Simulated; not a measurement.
# S8In2Ge4, r2SCAN: a self-consistent calculation at fixed positions

Program: an electronic-structure code (development build), plane waves with its own PAW datasets. The cell is a known structure type with other elements put in, at an estimated volume. It was generated, and needn't be a real material.

## Input

Lengths are in Å, energies in eV and positions fractional. Keys for the starting density, mixing and convergence are left out.

```yaml
crystal:
  lattice:
    - [0.0, 5.26275, 5.26275]
    - [5.26275, 0.0, 5.26275]
    - [5.26275, 5.26275, 0.0]
  atoms:
    - { symbol: S, position: [0.383, 0.383, 0.383] }
    - { symbol: S, position: [0.399, 0.867, 0.867] }
    - { symbol: S, position: [0.383, 0.383, 0.851] }
    - { symbol: S, position: [0.867, 0.399, 0.867] }
    - { symbol: S, position: [0.851, 0.383, 0.383] }
    - { symbol: S, position: [0.867, 0.867, 0.867] }
    - { symbol: S, position: [0.383, 0.851, 0.383] }
    - { symbol: S, position: [0.867, 0.867, 0.399] }
    - { symbol: In, position: [0.5, 0.5, 0.5] }
    - { symbol: In, position: [0.75, 0.75, 0.75] }
    - { symbol: Ge, position: [0.125, 0.125, 0.125] }
    - { symbol: Ge, position: [0.625, 0.125, 0.125] }
    - { symbol: Ge, position: [0.125, 0.125, 0.625] }
    - { symbol: Ge, position: [0.125, 0.625, 0.125] }
kpoints:
  mp_grid: { grid: [3, 3, 3], shift: [0.0, 0.0, 0.0] }
magnetization:
  spin_polarized: false
scf:
  occupations: { method: fermi_dirac }
  lower_state_search: "off"
hamiltonian:
  pseudopotentials: { kind: paw }
  xc: r2scan
basis:
  ecutwfc: 500
```

## Result

- Free energy: -35678.0380 eV per cell, -2548.4313 eV per atom (its zero depends on the PAW datasets)
- Energy extrapolated to zero smearing: -35677.9375 eV per cell
- Valence electrons: 130
- k-points at the start of the run: 4
- Spin: not polarised

Electrons near each atom are the smooth valence density's integral over a sphere (radii in Å: S 1.32, In 1.40, Ge 1.40). The spheres may overlap, only waves up to 11 Å⁻¹ are summed, and the values aren't ionic charges.

| Atom | Electrons |
|---|---|
| S 1 | 5.50 |
| S 2 | 5.50 |
| S 3 | 5.50 |
| S 4 | 5.50 |
| S 5 | 5.50 |
| S 6 | 5.50 |
| S 7 | 5.50 |
| S 8 | 5.50 |
| In 9 | 12.51 |
| In 10 | 12.51 |
| Ge 11 | 12.54 |
| Ge 12 | 12.54 |
| Ge 13 | 12.54 |
| Ge 14 | 12.54 |

Long-wave Fourier components of the smooth valence density, as its integral over the cell times exp(-iG·r), in electrons:

| h k l | d, Å | Re | Im |
|---|---|---|---|
| 0 0 1 | 6.077 | 4.40 | -4.40 |
| 0 1 0 | 6.077 | 4.40 | -4.40 |
| 1 0 0 | 6.077 | 4.40 | -4.40 |
| 1 1 1 | 6.077 | 4.40 | 4.40 |
| 1 2 1 | 3.721 | 17.6 | 0.00 |
| 2 1 1 | 3.721 | 17.6 | 0.00 |
| 0 1 -1 | 3.721 | 17.6 | 0.00 |
| 1 0 -1 | 3.721 | 17.6 | 0.00 |
| 1 1 2 | 3.721 | 17.6 | 0.00 |
| 1 -1 0 | 3.721 | 17.6 | 0.00 |
| 0 1 2 | 3.174 | -22.3 | -22.3 |
| 0 2 1 | 3.174 | -22.3 | -22.3 |
| 1 0 2 | 3.174 | -22.3 | -22.3 |
| 1 1 -1 | 3.174 | -22.3 | 22.3 |

This state isn't known to be the ground state.
